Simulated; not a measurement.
# RbCrF6, a composed functional: a self-consistent calculation at fixed positions

Program: an electronic-structure code (development build), plane waves with its own PAW datasets. The cell is a known structure type with other elements put in, then strained and with its atoms displaced. It was generated, and needn't be a real material.

## Input

Lengths are in Å, energies in eV and positions fractional. Keys for the starting density, mixing and convergence are left out.

```yaml
crystal:
  lattice:
    - [2.631265, 4.71149, -0.072733]
    - [-2.622104, 4.706201, 0.020827]
    - [-0.088453, -3.166584, 4.964373]
  atoms:
    - { symbol: Rb, position: [0.487248, 0.484852, 0.478427] }
    - { symbol: Cr, position: [0.963071, 0.034641, 0.02761] }
    - { symbol: F, position: [0.207888, 0.649707, 0.77517] }
    - { symbol: F, position: [0.886747, 0.258491, 0.759051] }
    - { symbol: F, position: [0.607801, 0.946627, 0.781012] }
    - { symbol: F, position: [0.812008, 0.362034, 0.24129] }
    - { symbol: F, position: [0.059189, 0.766119, 0.206428] }
    - { symbol: F, position: [0.338573, 0.113362, 0.220847] }
kpoints:
  mp_grid: { grid: [3, 3, 2], shift: [0, 0, 0] }
magnetization:
  spin_polarized: false
scf:
  occupations: { method: fermi_dirac, width: 0.0147 }
hamiltonian:
  pseudopotentials: { kind: paw }
  xc:
    exchange: pbe
    correlation: pbe
    exx: { coeff: 0.14, omega: 0.196 }
basis:
  ecutwfc: 420
```

## Result

The hybrid ran on the mesh above. Its free energy and density were then corrected to a 4×4×4 mesh, by adding the change that a PBE run showed between the two meshes.

- Free energy: -11491.9557 eV per cell, -1436.4945 eV per atom (its zero depends on the PAW datasets)
- Valence electrons: 65
- k-points at the start of the run: 10
- Spin: not polarised

Electrons near each atom are the smooth valence density's integral over a sphere (radii in Å: Rb 1.40, Cr 1.40, F 0.96). The spheres may overlap, only waves up to 11 Å⁻¹ are summed, and the values aren't ionic charges.

| Atom | Electrons |
|---|---|
| Rb 1 | 7.81 |
| Cr 2 | 14.31 |
| F 3 | 6.62 |
| F 4 | 6.64 |
| F 5 | 6.63 |
| F 6 | 6.72 |
| F 7 | 6.65 |
| F 8 | 6.68 |

Long-wave Fourier components of the smooth valence density, as its integral over the cell times exp(-iG·r), in electrons:

| h k l | d, Å | Re | Im |
|---|---|---|---|
| 0 0 1 | 4.944 | 10.6 | -2.48 |
| 1 1 -1 | 4.502 | 8.06 | 1.28 |
| 0 1 0 | 4.410 | 7.84 | -4.64 |
| 1 0 0 | 4.341 | 10.9 | 2.03 |
| 1 0 -1 | 3.967 | 19.4 | 5.57 |
| 1 1 0 | 3.956 | 17.4 | 1.35 |
| 0 1 -1 | 3.855 | 20.4 | 0.31 |
| 1 1 -2 | 2.929 | 10.9 | 3.64 |
| 0 1 1 | 2.919 | 10.3 | -0.76 |
| 1 0 1 | 2.835 | 9.95 | -2.31 |
| 2 1 -1 | 2.696 | -1.59 | 2.17 |
| 1 2 -1 | 2.692 | -0.80 | 1.83 |
| 1 -1 0 | 2.626 | -5.26 | 1.94 |
| 1 0 -2 | 2.533 | 0.79 | 6.82 |

This state isn't known to be the ground state.
